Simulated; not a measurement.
# I2Zn2O8H2, a composed functional: a self-consistent calculation at fixed positions

Program: an electronic-structure code (development build), plane waves with its own PAW datasets. The cell is disordered. It was generated, and needn't be a real material.

## Input

Lengths are in Å, energies in eV and positions fractional. Keys for the starting density, mixing and convergence are left out.

```yaml
crystal:
  lattice:
    - [5.232717, -0.199962, 0.404097]
    - [-0.728066, 6.01585, 0.476143]
    - [0.381468, -0.061775, 5.847569]
  atoms:
    - { symbol: I, position: [0.403263, 0.470575, 0.005811] }
    - { symbol: I, position: [0.259866, 0.902029, 0.769739] }
    - { symbol: Zn, position: [0.517036, 0.579831, 0.478087] }
    - { symbol: Zn, position: [0.949471, 0.334081, 0.374227] }
    - { symbol: O, position: [0.802475, 0.975606, 0.690587] }
    - { symbol: O, position: [0.552619, 0.967853, 0.092322] }
    - { symbol: O, position: [0.836256, 0.638522, 0.745696] }
    - { symbol: O, position: [0.118037, 0.968281, 0.356331] }
    - { symbol: O, position: [0.061069, 0.271389, 0.76913] }
    - { symbol: O, position: [0.61391, 0.246758, 0.70276] }
    - { symbol: O, position: [0.946584, 0.067117, 0.072296] }
    - { symbol: O, position: [0.928308, 0.672564, 0.121183] }
    - { symbol: H, position: [0.415273, 0.162818, 0.269787] }
    - { symbol: H, position: [0.338603, 0.223799, 0.514921] }
kpoints:
  mp_grid: { grid: [4, 3, 3], shift: [0.0, 0.0, 0.0] }
magnetization:
  spin_polarized: false
scf:
  occupations: { method: methfessel_paxton, width: 0.0359 }
  lower_state_search: "off"
hamiltonian:
  pseudopotentials: { kind: paw }
  xc: { exchange: r2scan, correlation: pbesol }
basis:
  ecutwfc: 500
```

## Result

- Free energy: -26288.1423 eV per cell, -1877.7244 eV per atom (its zero depends on the PAW datasets)
- Energy extrapolated to zero smearing: -26288.1421 eV per cell
- Valence electrons: 108
- k-points at the start of the run: 19
- Spin: not polarised

Electrons near each atom are the smooth valence density's integral over a sphere (radii in Å: I 1.40, Zn 1.40, O 0.95, H 0.66). The spheres may overlap, only waves up to 11 Å⁻¹ are summed, and the values aren't ionic charges.

| Atom | Electrons |
|---|---|
| I 1 | 14.81 |
| I 2 | 14.63 |
| Zn 3 | 10.71 |
| Zn 4 | 10.66 |
| O 5 | 5.24 |
| O 6 | 5.25 |
| O 7 | 5.31 |
| O 8 | 5.27 |
| O 9 | 5.31 |
| O 10 | 5.37 |
| O 11 | 5.21 |
| O 12 | 5.29 |
| H 13 | 0.43 |
| H 14 | 0.46 |

Long-wave Fourier components of the smooth valence density, as its integral over the cell times exp(-iG·r), in electrons:

| h k l | d, Å | Re | Im |
|---|---|---|---|
| 0 1 0 | 5.988 | -1.92 | -0.96 |
| 0 0 1 | 5.781 | 4.36 | 11.7 |
| 1 0 0 | 5.131 | 0.71 | -4.67 |
| 0 1 1 | 4.343 | -2.01 | 11.4 |
| 1 -1 0 | 4.250 | 9.78 | 1.97 |
| 1 0 1 | 4.167 | -0.31 | -12.9 |
| 0 1 -1 | 3.996 | 6.13 | -5.47 |
| 1 1 0 | 3.618 | 15.3 | -11.0 |
| 1 0 -1 | 3.575 | -7.64 | -1.72 |
| 1 -1 1 | 3.541 | 12.2 | -2.83 |
| 1 -1 -1 | 3.318 | -5.24 | 3.53 |
| 1 1 1 | 3.312 | -3.06 | 20.5 |
| 0 2 0 | 2.994 | 15.4 | 7.11 |
| 0 0 2 | 2.890 | -3.29 | 0.24 |

This state isn't known to be the ground state.
